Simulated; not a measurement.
# SZn3, r2SCAN: a self-consistent calculation at fixed positions

Program: an electronic-structure code (development build), plane waves with its own PAW datasets. The cell is a known structure type with other elements put in, then strained and with its atoms displaced. It was generated, and needn't be a real material.

## Input

Lengths are in Å, energies in eV and positions fractional. Keys for the starting density, mixing and convergence are left out.

```yaml
crystal:
  lattice:
    - [3.809667, 0.052134, -0.025678]
    - [0.052134, 3.92852, 0.03132]
    - [-0.025678, 0.03132, 3.920759]
  atoms:
    - { symbol: S, position: [0.025407, 0.979918, 0.034578] }
    - { symbol: Zn, position: [0.020695, 0.46865, 0.477252] }
    - { symbol: Zn, position: [0.502188, 0.006021, 0.519855] }
    - { symbol: Zn, position: [0.518462, 0.496763, 0.015965] }
kpoints:
  mp_grid: { grid: [5, 5, 5], shift: [0.0, 0.0, 0.0] }
magnetization:
  spin_polarized: false
scf:
  occupations: { method: tetrahedron }
  lower_state_search: "off"
hamiltonian:
  pseudopotentials: { kind: paw }
  xc: r2scan
basis:
  ecutwfc: 500
```

## Result

- Free energy: -10881.7958 eV per cell, -2720.4489 eV per atom (its zero depends on the PAW datasets)
- Valence electrons: 42
- k-points at the start of the run: 63
- Spin: not polarised

Electrons near each atom are the smooth valence density's integral over a sphere (radii in Å: S 1.32, Zn 1.40). The spheres may overlap, only waves up to 11 Å⁻¹ are summed, and the values aren't ionic charges.

| Atom | Electrons |
|---|---|
| S 1 | 5.32 |
| Zn 2 | 11.34 |
| Zn 3 | 11.27 |
| Zn 4 | 11.29 |

Long-wave Fourier components of the smooth valence density, as its integral over the cell times exp(-iG·r), in electrons:

| h k l | d, Å | Re | Im |
|---|---|---|---|
| 0 1 0 | 3.927 | -5.77 | -1.98 |
| 0 0 1 | 3.920 | -5.88 | -1.91 |
| 1 0 0 | 3.808 | -5.97 | -0.56 |
| 0 1 1 | 2.797 | -6.12 | 4.48 |
| 1 1 0 | 2.772 | -5.79 | -0.96 |
| 0 1 -1 | 2.752 | -5.80 | -0.46 |
| 1 0 -1 | 2.750 | -5.53 | 3.31 |
| 1 0 1 | 2.713 | -5.79 | -0.29 |
| 1 -1 0 | 2.698 | -5.47 | 0.65 |
| 1 1 1 | 2.265 | 22.0 | -1.48 |
| 1 1 -1 | 2.261 | 22.3 | 0.26 |
| 1 -1 -1 | 2.244 | 21.4 | -2.46 |
| 1 -1 1 | 2.201 | 21.3 | -4.14 |
| 0 2 0 | 1.964 | 19.0 | 2.38 |

This state isn't known to be the ground state.
